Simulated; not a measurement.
# SrPt3As2, PBE: a self-consistent calculation at fixed positions

Program: an electronic-structure code (development build), plane waves with its own PAW datasets. The cell is a known structure type with other elements put in, then strained and with its atoms displaced. It was generated, and needn't be a real material.

## Input

Lengths are in Å, energies in eV and positions fractional. Keys for the starting density, mixing and convergence are left out.

```yaml
crystal:
  lattice:
    - [5.984499, 0.010406, 0.027605]
    - [-2.983237, 5.188385, -0.054369]
    - [0.018982, -0.032209, 4.131781]
  atoms:
    - { symbol: Sr, position: [0.030334, 0.036074, 0.999856] }
    - { symbol: Pt, position: [0.50305, 0.00275, 0.487817] }
    - { symbol: Pt, position: [0.50542, 0.490984, 0.540491] }
    - { symbol: Pt, position: [0.024131, 0.549348, 0.544536] }
    - { symbol: As, position: [0.62917, 0.291165, 0.006014] }
    - { symbol: As, position: [0.354052, 0.656099, 0.966834] }
kpoints:
  mp_grid: { grid: [4, 4, 4], shift: [0.0, 0.5, 0.0] }
magnetization:
  spin_polarized: false
scf:
  occupations: { method: cold, width: 0.0328 }
  lower_state_search: "off"
hamiltonian:
  pseudopotentials: { kind: paw }
  xc: pbe
basis:
  ecutwfc: 420
```

## Result

- Free energy: -50827.9531 eV per cell, -8471.3255 eV per atom (its zero depends on the PAW datasets)
- Energy extrapolated to zero smearing: -50827.9528 eV per cell
- Valence electrons: 94
- k-points at the start of the run: 32
- Spin: not polarised

Electrons near each atom are the smooth valence density's integral over a sphere (radii in Å: Sr 1.40, Pt 1.40, As 1.40). The spheres may overlap, only waves up to 11 Å⁻¹ are summed, and the values aren't ionic charges.

| Atom | Electrons |
|---|---|
| Sr 1 | 7.98 |
| Pt 2 | 16.95 |
| Pt 3 | 16.98 |
| Pt 4 | 16.85 |
| As 5 | 14.11 |
| As 6 | 14.20 |

Long-wave Fourier components of the smooth valence density, as its integral over the cell times exp(-iG·r), in electrons:

| h k l | d, Å | Re | Im |
|---|---|---|---|
| 1 0 0 | 5.193 | -24.7 | -3.75 |
| 0 1 0 | 5.193 | -17.7 | 0.11 |
| 1 -1 0 | 5.177 | -18.5 | -2.24 |
| 0 0 1 | 4.131 | -10.2 | 8.22 |
| 0 1 -1 | 3.258 | 9.80 | 2.69 |
| 1 -1 1 | 3.254 | 6.02 | 3.91 |
| 1 0 1 | 3.233 | 5.60 | -0.29 |
| 1 0 -1 | 3.233 | 0.78 | -0.51 |
| 0 1 1 | 3.209 | 3.62 | -13.2 |
| 1 -1 -1 | 3.205 | 9.06 | 3.53 |
| 1 1 0 | 3.001 | 13.0 | 7.86 |
| 2 -1 0 | 2.992 | 12.8 | -0.84 |
| 1 -2 0 | 2.992 | 11.6 | 1.96 |
| 2 0 0 | 2.597 | 28.1 | -5.48 |

This state isn't known to be the ground state.
